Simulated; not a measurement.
# Se8Nb4Na4H, a composed functional: a self-consistent calculation at fixed positions

Program: an electronic-structure code (development build), plane waves with its own PAW datasets. The cell is a crystal's, with a point defect. It was generated, and needn't be a real material. It carries a charge of +1 e.

## Input

Lengths are in Å, energies in eV and positions fractional. Keys for the starting density, mixing and convergence are left out.

```yaml
crystal:
  lattice:
    - [5.245083, 2.980374, -0.006965]
    - [-1.749142, 2.981726, -0.018464]
    - [1.773386, 2.901474, 15.57309]
  atoms:
    - { symbol: Se, position: [0.099122, 0.383224, 0.147803] }
    - { symbol: Se, position: [0.575677, 0.938661, 0.143871] }
    - { symbol: Se, position: [0.024883, 0.627544, 0.645579] }
    - { symbol: Se, position: [0.546621, 0.202862, 0.61885] }
    - { symbol: Se, position: [0.462652, 0.771575, 0.355097] }
    - { symbol: Se, position: [0.987955, 0.32047, 0.359626] }
    - { symbol: Se, position: [0.40234, 0.089064, 0.856222] }
    - { symbol: Se, position: [0.899216, 0.565768, 0.857748] }
    - { symbol: Nb, position: [0.395915, 0.390781, 0.242102] }
    - { symbol: Nb, position: [0.857148, 0.810431, 0.25318] }
    - { symbol: Nb, position: [0.159454, 0.12639, 0.749848] }
    - { symbol: Nb, position: [0.653581, 0.655098, 0.763333] }
    - { symbol: Na, position: [0.966208, 0.049986, 0.997649] }
    - { symbol: Na, position: [0.511986, 0.475268, 0.994626] }
    - { symbol: Na, position: [0.241106, 0.257395, 0.493482] }
    - { symbol: Na, position: [0.698315, 0.672767, 0.500785] }
    - { symbol: H, position: [0.169767, 0.716011, 0.885918] }
kpoints:
  mp_grid: { grid: [3, 5, 2], shift: [0.0, 0.0, 0.5] }
magnetization:
  spin_polarized: false
scf:
  occupations: { method: fermi_dirac }
  lower_state_search: "off"
hamiltonian:
  pseudopotentials: { kind: paw }
  xc:
    exchange: { pbe: { weight: 1.0, kappa: 1.279, mu: 0.12 } }
    correlation: pbe
total_charge: 1
basis:
  ecutwfc: 420
```

## Result

- Free energy: -67221.9009 eV per cell, -3954.2295 eV per atom (its zero depends on the PAW datasets)
- Energy extrapolated to zero smearing: -67221.8235 eV per cell
- Valence electrons: 216
- k-points at the start of the run: 15
- Spin: not polarised

Electrons near each atom are the smooth valence density's integral over a sphere (radii in Å: Se 1.40, Nb 1.40, Na 1.40, H 0.66). The spheres may overlap, only waves up to 11 Å⁻¹ are summed, and the values aren't ionic charges.

| Atom | Electrons |
|---|---|
| Se 1 | 15.15 |
| Se 2 | 15.31 |
| Se 3 | 15.09 |
| Se 4 | 14.96 |
| Se 5 | 15.23 |
| Se 6 | 15.10 |
| Se 7 | 15.35 |
| Se 8 | 15.36 |
| Nb 9 | 11.55 |
| Nb 10 | 11.31 |
| Nb 11 | 11.31 |
| Nb 12 | 11.39 |
| Na 13 | 8.29 |
| Na 14 | 8.27 |
| Na 15 | 8.29 |
| Na 16 | 8.45 |
| H 17 | 0.57 |

Long-wave Fourier components of the smooth valence density, as the integral over the cell of the density times exp(-iG·r), in electrons:

| h k l | d, Å | Re | Im |
|---|---|---|---|
| 0 0 1 | 15.585 | 0.07 | -1.07 |
| 0 0 2 | 7.793 | -36.4 | 3.50 |
| 1 0 0 | 5.925 | -4.54 | 0.89 |
| 1 0 1 | 5.920 | -1.06 | 5.20 |
| 1 0 -1 | 5.222 | 3.48 | -2.51 |
| 1 0 2 | 5.211 | -2.96 | 4.46 |
| 0 0 3 | 5.195 | -8.09 | 6.61 |
| 1 0 -2 | 4.340 | -5.14 | 0.86 |
| 1 0 3 | 4.330 | 3.22 | -3.99 |
| 0 0 4 | 3.896 | -28.6 | -4.08 |
| 1 0 -3 | 3.587 | 14.0 | 7.97 |
| 1 0 4 | 3.578 | 4.57 | 12.9 |
| 0 1 0 | 3.439 | -13.0 | -7.05 |
| 0 1 1 | 3.431 | 9.20 | -1.64 |

This state isn't known to be the ground state.
